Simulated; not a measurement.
# Tm2Ir4, PBE: a self-consistent calculation at fixed positions

Program: an electronic-structure code (development build), plane waves with its own PAW datasets. The cell matches entry 1523513 of the Crystallography Open Database, at 0.981 times its volume per atom.

## Input

Lengths are in Å, energies in eV and positions fractional. Keys for the starting density, mixing and convergence are left out.

```yaml
crystal:
  lattice:
    - [0.0, 3.71534267, 3.71534267]
    - [3.71534267, 0.0, 3.71534267]
    - [3.71534267, 3.71534267, 0.0]
  atoms:
    - { symbol: Tm, position: [0.0, 0.0, 0.0], spin: 2.0 }
    - { symbol: Tm, position: [0.25, 0.25, 0.25], spin: 2.0 }
    - { symbol: Ir, position: [0.625, 0.625, 0.625], spin: 1.0 }
    - { symbol: Ir, position: [0.125, 0.625, 0.625], spin: 1.0 }
    - { symbol: Ir, position: [0.625, 0.625, 0.125], spin: 1.0 }
    - { symbol: Ir, position: [0.625, 0.125, 0.625], spin: 1.0 }
kpoints:
  mp_grid: { grid: [4, 4, 4], shift: [0.0, 0.0, 0.0] }
magnetization:
  spin_polarized: true
scf:
  occupations: { method: fermi_dirac }
hamiltonian:
  pseudopotentials: { kind: paw }
  xc: pbe
basis:
  ecutwfc: 420
```

## Result

- Free energy: -73568.4306 eV per cell, -12261.4051 eV per atom (its zero depends on the PAW datasets)
- Energy extrapolated to zero smearing: -73568.1691 eV per cell
- Valence electrons: 114
- k-points at the start of the run: 36 (the crystal's symmetry wasn't imposed)
- Spin: collinear
- Total spin moment of the cell: about 3.1 μB

Electrons near each atom are the smooth valence density's integral over a sphere (radii in Å: Tm 1.40, Ir 1.40). The spheres may overlap, only waves up to 11 Å⁻¹ are summed, and the values aren't ionic charges. The spin moments are the program's own, from other spheres that don't overlap.

| Atom | Electrons | Spin moment, μB |
|---|---|---|
| Tm 1 | 20.99 | 1.49 |
| Tm 2 | 20.99 | 1.49 |
| Ir 3 | 16.26 | 0.03 |
| Ir 4 | 16.26 | 0.03 |
| Ir 5 | 16.26 | 0.03 |
| Ir 6 | 16.26 | 0.03 |

Long-wave Fourier components of the smooth valence density, as its integral over the cell times exp(-iG·r), in electrons:

| h k l | d, Å | Re | Im |
|---|---|---|---|
| 1 1 1 | 4.290 | 0.33 | 0.33 |
| 0 0 1 | 4.290 | 0.33 | -0.33 |
| 0 1 0 | 4.290 | 0.33 | -0.33 |
| 1 0 0 | 4.290 | 0.33 | -0.33 |
| 1 1 2 | 2.627 | 28.7 | 0.00 |
| 1 2 1 | 2.627 | 28.7 | 0.00 |
| 1 -1 0 | 2.627 | 28.7 | 0.00 |
| 2 1 1 | 2.627 | 28.7 | 0.00 |
| 0 1 -1 | 2.627 | 28.7 | 0.00 |
| 1 0 -1 | 2.627 | 28.7 | 0.00 |
| 0 2 1 | 2.240 | 22.6 | 22.6 |
| 1 2 0 | 2.240 | 22.6 | 22.6 |
| 1 2 2 | 2.240 | 22.6 | -22.6 |
| 1 -1 1 | 2.240 | 22.6 | -22.6 |

This state isn't known to be the ground state. An open f shell has many self-consistent states, and a run often ends in a higher one.
